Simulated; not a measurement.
# F6CrCs2, PBE +U: a self-consistent calculation at fixed positions

Program: an electronic-structure code (development build), plane waves with its own PAW datasets. The cell is strained, with displaced atoms. It was generated, and needn't be a real material.

## Input

Lengths are in Å, energies in eV and positions fractional. Keys for the starting density, mixing and convergence are left out.

```yaml
crystal:
  lattice:
    - [0.000724, 4.477241, 4.478032]
    - [4.480282, 0.001891, 4.476865]
    - [4.483843, 4.479635, -0.00167]
  atoms:
    - { symbol: F, position: [0.80514, 0.213403, 0.191211] }
    - { symbol: F, position: [0.196313, 0.837357, 0.157794] }
    - { symbol: F, position: [0.151783, 0.806741, 0.830653] }
    - { symbol: F, position: [0.801518, 0.168579, 0.820985] }
    - { symbol: F, position: [0.202507, 0.238131, 0.796598] }
    - { symbol: F, position: [0.804617, 0.822023, 0.193649] }
    - { symbol: Cr, position: [0.987302, 0.000377, 0.034096], spin: 3.0 }
    - { symbol: Cs, position: [0.281669, 0.218023, 0.253472] }
    - { symbol: Cs, position: [0.739801, 0.722472, 0.751428] }
kpoints:
  mp_grid: { grid: [4, 4, 4], shift: [0.0, 0.0, 0.5] }
magnetization:
  spin_polarized: true
  magnetic_field: -15.91
scf:
  occupations: { method: fermi_dirac }
hamiltonian:
  pseudopotentials: { kind: paw }
  xc: pbe
  hubbard:
    projectors: all-electron-ortho-atomic
    sites: [{ species: Cr, l: d, u_eff: 6.42 }]
basis:
  ecutwfc: 420
```

## Result

- Free energy: -19569.2010 eV per cell, -2174.3557 eV per atom (its zero depends on the PAW datasets)
- Energy extrapolated to zero smearing: -19569.2010 eV per cell
- Valence electrons: 74
- k-points at the start of the run: 32
- Spin: collinear
- Total spin moment of the cell: about -2.0 μB

Electrons near each atom are the smooth valence density's integral over a sphere (radii in Å: F 0.96, Cr 1.40, Cs 1.40). The spheres may overlap, only waves up to 11 Å⁻¹ are summed, and the values aren't ionic charges. The spin moments are the program's own, from other spheres that don't overlap.

| Atom | Electrons | Spin moment, μB |
|---|---|---|
| F 1 | 6.82 | -0.01 |
| F 2 | 7.00 | -0.01 |
| F 3 | 6.77 | 0.00 |
| F 4 | 6.77 | 0.01 |
| F 5 | 6.70 | 0.00 |
| F 6 | 6.88 | -0.04 |
| Cr 7 | 17.92 | -1.33 |
| Cs 8 | 6.70 | 0.00 |
| Cs 9 | 6.70 | 0.00 |

Eigenvalues of the Hubbard occupation matrices (spin up; spin down):

- Cr 7 3d: 0.14 0.16 0.20 0.28 0.32; 0.26 0.33 0.36 0.97 0.97

Long-wave Fourier components of the smooth valence density, as its integral over the cell times exp(-iG·r), in electrons:

| h k l | d, Å | Re | Im |
|---|---|---|---|
| 0 0 1 | 5.175 | 27.3 | -1.97 |
| 1 1 1 | 5.172 | 23.5 | -1.72 |
| 1 0 0 | 5.171 | 24.4 | 1.74 |
| 0 1 0 | 5.170 | 25.4 | -1.19 |
| 0 1 1 | 4.482 | 16.3 | -4.30 |
| 1 1 0 | 4.478 | 15.0 | 2.61 |
| 1 0 1 | 4.478 | 17.7 | -0.23 |
| 1 1 2 | 3.169 | 10.3 | -4.67 |
| 1 0 -1 | 3.169 | 10.9 | 0.78 |
| 1 2 1 | 3.167 | 7.79 | 5.16 |
| 0 1 -1 | 3.167 | 12.0 | 5.88 |
| 2 1 1 | 3.166 | 8.43 | 2.62 |
| 1 -1 0 | 3.166 | 11.6 | -0.76 |
| 0 1 2 | 2.703 | 7.09 | -1.60 |

This state isn't known to be the ground state.
